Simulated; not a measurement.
# Mo4N2, a composed functional: a self-consistent calculation at fixed positions

Program: an electronic-structure code (development build), plane waves with its own PAW datasets. The cell is strained, with displaced atoms. It was generated, and needn't be a real material.

## Input

Lengths are in Å, energies in eV and positions fractional. Keys for the starting density, mixing and convergence are left out.

```yaml
crystal:
  lattice:
    - [-0.067456, 4.223045, -0.015066]
    - [4.159836, -0.067456, 0.096963]
    - [1.953845, 2.092143, -3.927165]
  atoms:
    - { symbol: Mo, position: [0.266951, 0.277124, 0.468586], spin: 2.0 }
    - { symbol: Mo, position: [0.025338, 0.511411, 0.97868], spin: 2.0 }
    - { symbol: Mo, position: [0.511227, 0.002695, 0.042205], spin: 2.0 }
    - { symbol: Mo, position: [0.724218, 0.737948, 0.520496], spin: 2.0 }
    - { symbol: "N", position: [0.961804, 0.082677, 0.976477] }
    - { symbol: "N", position: [0.791843, 0.264106, 0.487862] }
kpoints:
  mp_grid: { grid: [5, 5, 5], shift: [0, 0, 0] }
magnetization:
  spin_polarized: true
scf:
  occupations: { method: fermi_dirac }
hamiltonian:
  pseudopotentials: { kind: paw }
  xc: { exchange: pbesol, correlation: pbesol, exx: { coeff: 0.397 } }
basis:
  ecutwfc: 420
```

## Result

- Free energy: -20466.9762 eV per cell, -3411.1627 eV per atom (its zero depends on the PAW datasets)
- Energy extrapolated to zero smearing: -20466.9729 eV per cell
- Valence electrons: 66
- k-points at the start of the run: 63
- Spin: collinear, with every site's spin moment under 0.01 μB

Electrons near each atom are the smooth valence density's integral over a sphere (radii in Å: Mo 1.40, N 1.02). The spheres may overlap, only waves up to 11 Å⁻¹ are summed, and the values aren't ionic charges.

| Atom | Electrons |
|---|---|
| Mo 1 | 13.22 |
| Mo 2 | 13.44 |
| Mo 3 | 13.38 |
| Mo 4 | 13.03 |
| N 5 | 5.54 |
| N 6 | 5.28 |

Long-wave Fourier components of the smooth valence density, as its integral over the cell times exp(-iG·r), in electrons:

| h k l | d, Å | Re | Im |
|---|---|---|---|
| 0 0 1 | 3.965 | -0.20 | -1.67 |
| 0 1 0 | 3.752 | 0.59 | -5.04 |
| 1 0 1 | 3.736 | 2.73 | 0.64 |
| 1 0 0 | 3.717 | 1.98 | 3.61 |
| 0 1 1 | 3.612 | 2.36 | -0.84 |
| 1 -1 0 | 3.010 | -0.92 | 5.26 |
| 1 1 1 | 2.915 | 0.52 | 4.05 |
| 1 -1 1 | 2.442 | -18.8 | 2.31 |
| 1 1 0 | 2.381 | -17.2 | 0.31 |
| 1 -1 -1 | 2.355 | -17.3 | 0.52 |
| 1 1 2 | 2.317 | -15.7 | 1.95 |
| 0 1 -1 | 2.279 | 5.31 | 2.94 |
| 1 0 2 | 2.246 | 5.25 | 7.49 |
| 1 0 -1 | 2.234 | 4.46 | -4.48 |

This state isn't known to be the ground state.
